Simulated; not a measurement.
# Ni2Cl2O2, a composed functional: a self-consistent calculation at fixed positions

Program: an electronic-structure code (development build), plane waves with its own PAW datasets. The cell is a known structure type with other elements put in, at an estimated volume. It was generated, and needn't be a real material.

## Input

Lengths are in Å, energies in eV and positions fractional. Keys for the starting density, mixing and convergence are left out.

```yaml
crystal:
  lattice:
    - [3.74615102, 0.0, 0.0]
    - [0.0, 3.27044901, 0.0]
    - [0.0, 0.0, 7.83916788]
  atoms:
    - { symbol: Ni, position: [0.0, 0.5, 0.1148], spin: 2.0 }
    - { symbol: Ni, position: [0.5, 0.0, 0.8852], spin: 2.0 }
    - { symbol: Cl, position: [0.0, 0.0, 0.3279], spin: 0.0 }
    - { symbol: Cl, position: [0.5, 0.5, 0.6721], spin: 0.0 }
    - { symbol: O, position: [0.0, 0.0, 0.9542], spin: 0.0 }
    - { symbol: O, position: [0.5, 0.5, 0.0458], spin: 0.0 }
kpoints:
  mp_grid: { grid: [5, 6, 3], shift: [0, 0, 0] }
magnetization:
  spin_polarized: true
scf:
  occupations: { method: fermi_dirac }
hamiltonian:
  pseudopotentials: { kind: paw }
  xc: { exchange: pbe, correlation: pbe, exx: { coeff: 0.294 } }
basis:
  ecutwfc: 420
```

## Result

- Free energy: -14970.2432 eV per cell, -2495.0405 eV per atom (its zero depends on the PAW datasets)
- Energy extrapolated to zero smearing: -14970.2390 eV per cell
- Valence electrons: 62
- k-points at the start of the run: 24
- Spin: collinear
- Total spin moment of the cell: about 2.0 μB

Electrons near each atom are the smooth valence density's integral over a sphere (radii in Å: Ni 1.38, Cl 1.28, O 0.95). The spheres may overlap, only waves up to 11 Å⁻¹ are summed, and the values aren't ionic charges. The spin moments are the program's own, from other spheres that don't overlap.

| Atom | Electrons | Spin moment, μB |
|---|---|---|
| Ni 1 | 17.79 | 1.35 |
| Ni 2 | 17.79 | 1.35 |
| Cl 3 | 6.19 | -0.08 |
| Cl 4 | 6.19 | -0.08 |
| O 5 | 5.64 | -0.30 |
| O 6 | 5.64 | -0.30 |

Long-wave Fourier components of the smooth valence density, as its integral over the cell times exp(-iG·r), in electrons:

| h k l | d, Å | Re | Im |
|---|---|---|---|
| 0 0 1 | 7.839 | 30.6 | 0.00 |
| 0 0 2 | 3.920 | 6.95 | 0.00 |
| 1 0 1 | 3.380 | 0.00 | -23.0 |
| 1 0 -1 | 3.380 | 0.00 | 23.0 |
| 0 1 1 | 3.018 | 0.00 | 14.0 |
| 0 1 -1 | 3.018 | 0.00 | -14.0 |
| 1 0 2 | 2.708 | 0.00 | -16.0 |
| 1 0 -2 | 2.708 | 0.00 | 16.0 |
| 0 0 3 | 2.613 | -3.24 | 0.00 |
| 0 1 2 | 2.511 | 0.00 | 32.7 |
| 0 1 -2 | 2.511 | 0.00 | -32.7 |
| 1 1 0 | 2.464 | -11.6 | 0.00 |
| 1 -1 0 | 2.464 | -11.6 | 0.00 |
| 1 1 1 | 2.350 | -12.7 | 0.00 |

This state isn't known to be the ground state.
